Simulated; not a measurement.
# Ti5Ce, a composed functional: a self-consistent calculation at fixed positions

Program: an electronic-structure code (development build), plane waves with its own PAW datasets. The cell is a known structure type with other elements put in, at an estimated volume. It was generated, and needn't be a real material.

## Input

Lengths are in Å, energies in eV and positions fractional. Keys for the starting density, mixing and convergence are left out.

```yaml
crystal:
  lattice:
    - [2.623402, 4.543864, 0.0]
    - [-2.623402, 4.543864, 0.0]
    - [0.0, 0.0, 4.434233]
  atoms:
    - { symbol: Ti, position: [0.5, 0.5, 0.5] }
    - { symbol: Ti, position: [0.5, 0.0, 0.5] }
    - { symbol: Ti, position: [0.0, 0.5, 0.5] }
    - { symbol: Ti, position: [0.3333, 0.3334, 0.0] }
    - { symbol: Ti, position: [0.6666, 0.6667, 0.0] }
    - { symbol: Ce, position: [0.0, 0.0, 0.0] }
kpoints:
  mp_grid: { grid: [4, 4, 4], shift: [0.0, 0.0, 0.0] }
magnetization:
  spin_polarized: false
scf:
  occupations: { method: fermi_dirac, width: 0.0114 }
  lower_state_search: "off"
hamiltonian:
  pseudopotentials: { kind: paw }
  xc:
    exchange: { pbe: { weight: 1.0, kappa: 0.74, mu: 0.2642 } }
    correlation: pbe
basis:
  ecutwfc: 420
```

## Result

- Free energy: -19172.9712 eV per cell, -3195.4952 eV per atom (its zero depends on the PAW datasets)
- Energy extrapolated to zero smearing: -19172.9683 eV per cell
- Valence electrons: 72
- k-points at the start of the run: 21
- Spin: not polarised

Electrons near each atom are the smooth valence density's integral over a sphere (radii in Å: Ti 1.40, Ce 1.40). The spheres may overlap, only waves up to 11 Å⁻¹ are summed, and the values aren't ionic charges.

| Atom | Electrons |
|---|---|
| Ti 1 | 11.30 |
| Ti 2 | 11.29 |
| Ti 3 | 11.29 |
| Ti 4 | 11.26 |
| Ti 5 | 11.26 |
| Ce 6 | 9.55 |

Long-wave Fourier components of the smooth valence density, as its integral over the cell times exp(-iG·r), in electrons:

| h k l | d, Å | Re | Im |
|---|---|---|---|
| 0 1 0 | 4.544 | -11.3 | 0.00 |
| 1 0 0 | 4.544 | -11.3 | 0.00 |
| 1 1 0 | 4.544 | -11.3 | 0.00 |
| 0 0 1 | 4.434 | -1.78 | 0.00 |
| 0 1 1 | 3.174 | 5.07 | 0.00 |
| 0 1 -1 | 3.174 | 5.07 | 0.00 |
| 1 0 1 | 3.174 | 5.07 | 0.00 |
| 1 0 -1 | 3.174 | 5.07 | 0.00 |
| 1 1 1 | 3.174 | 5.07 | 0.00 |
| 1 1 -1 | 3.174 | 5.07 | 0.00 |
| 1 -1 0 | 2.623 | 10.1 | 0.01 |
| 1 2 0 | 2.623 | 10.1 | 0.00 |
| 2 1 0 | 2.623 | 10.1 | 0.00 |
| 0 2 0 | 2.272 | 13.6 | 0.00 |

This state isn't known to be the ground state.
